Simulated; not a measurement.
# Si2C4Ti6, r2SCAN: a self-consistent calculation at fixed positions

Program: an electronic-structure code (development build), plane waves with its own PAW datasets. The cell is a slab in vacuum. It was generated, and needn't be a real material.

## Input

Lengths are in Å, energies in eV and positions fractional. Keys for the starting density, mixing and convergence are left out.

```yaml
crystal:
  lattice:
    - [3.134563, 0.0, 0.0]
    - [1.692136, -2.645355, 0.0]
    - [0.0, 0.0, 34.00659737]
  atoms:
    - { symbol: Si, position: [0.782871, 0.933662, 0.65712541] }
    - { symbol: Si, position: [0.834803, 0.993707, 0.37970629] }
    - { symbol: C, position: [0.305668, 0.276199, 0.28786564] }
    - { symbol: C, position: [0.419637, 0.67991, 0.56528321] }
    - { symbol: C, position: [0.152745, 0.264397, 0.48821808] }
    - { symbol: C, position: [0.339085, 0.658791, 0.7500485] }
    - { symbol: Ti, position: [0.17527, 0.286621, 0.58759081] }
    - { symbol: Ti, position: [0.622872, 0.705022, 0.32279861] }
    - { symbol: Ti, position: [0.045244, 0.302408, 0.71794695] }
    - { symbol: Ti, position: [0.590719, 0.604629, 0.44807543] }
    - { symbol: Ti, position: [0.711176, 0.060058, 0.51878326] }
    - { symbol: Ti, position: [0.065064, 0.939901, 0.2499515] }
kpoints:
  mp_grid: { grid: [7, 7, 1], shift: [0.5, 0.5, 0.0] }
magnetization:
  spin_polarized: false
scf:
  occupations: { method: fermi_dirac }
  lower_state_search: "off"
hamiltonian:
  pseudopotentials: { kind: paw }
  xc: r2scan
efield:
  axis: 3
  dipole_correction: true
basis:
  ecutwfc: 500
```

## Result

- Free energy: -17312.3743 eV per cell, -1442.6979 eV per atom (its zero depends on the PAW datasets)
- Energy extrapolated to zero smearing: -17312.2404 eV per cell
- Valence electrons: 96
- k-points at the start of the run: 25
- Spin: not polarised

Electrons near each atom are the smooth valence density's integral over a sphere (radii in Å: Si 1.40, C 1.06, Ti 1.40). The spheres may overlap, only waves up to 11 Å⁻¹ are summed, and the values aren't ionic charges.

| Atom | Electrons |
|---|---|
| Si 1 | 3.15 |
| Si 2 | 3.27 |
| C 3 | 3.97 |
| C 4 | 4.17 |
| C 5 | 4.10 |
| C 6 | 3.52 |
| Ti 7 | 11.78 |
| Ti 8 | 11.42 |
| Ti 9 | 11.27 |
| Ti 10 | 11.04 |
| Ti 11 | 11.63 |
| Ti 12 | 10.93 |

Long-wave Fourier components of the smooth valence density, as its integral over the cell times exp(-iG·r), in electrons:

| h k l | d, Å | Re | Im |
|---|---|---|---|
| 0 0 1 | 34.007 | -54.6 | -5.13 |
| 0 0 2 | 17.003 | -5.78 | -1.54 |
| 0 0 3 | 11.335 | 4.89 | 9.89 |
| 0 0 4 | 8.502 | 25.8 | -9.00 |
| 0 0 5 | 6.801 | -18.7 | 4.42 |
| 0 0 6 | 5.668 | -11.9 | -0.04 |
| 0 0 7 | 4.858 | 16.4 | -8.92 |
| 0 0 8 | 4.251 | -0.98 | 16.1 |
| 0 0 9 | 3.779 | -1.50 | -7.40 |
| 0 0 10 | 3.401 | -3.74 | -9.74 |
| 0 0 11 | 3.091 | -2.89 | 12.0 |
| 0 0 12 | 2.834 | 11.2 | -0.08 |
| 1 1 0 | 2.752 | -3.71 | -12.8 |
| 1 1 1 | 2.743 | 4.39 | -1.68 |

This state isn't known to be the ground state.
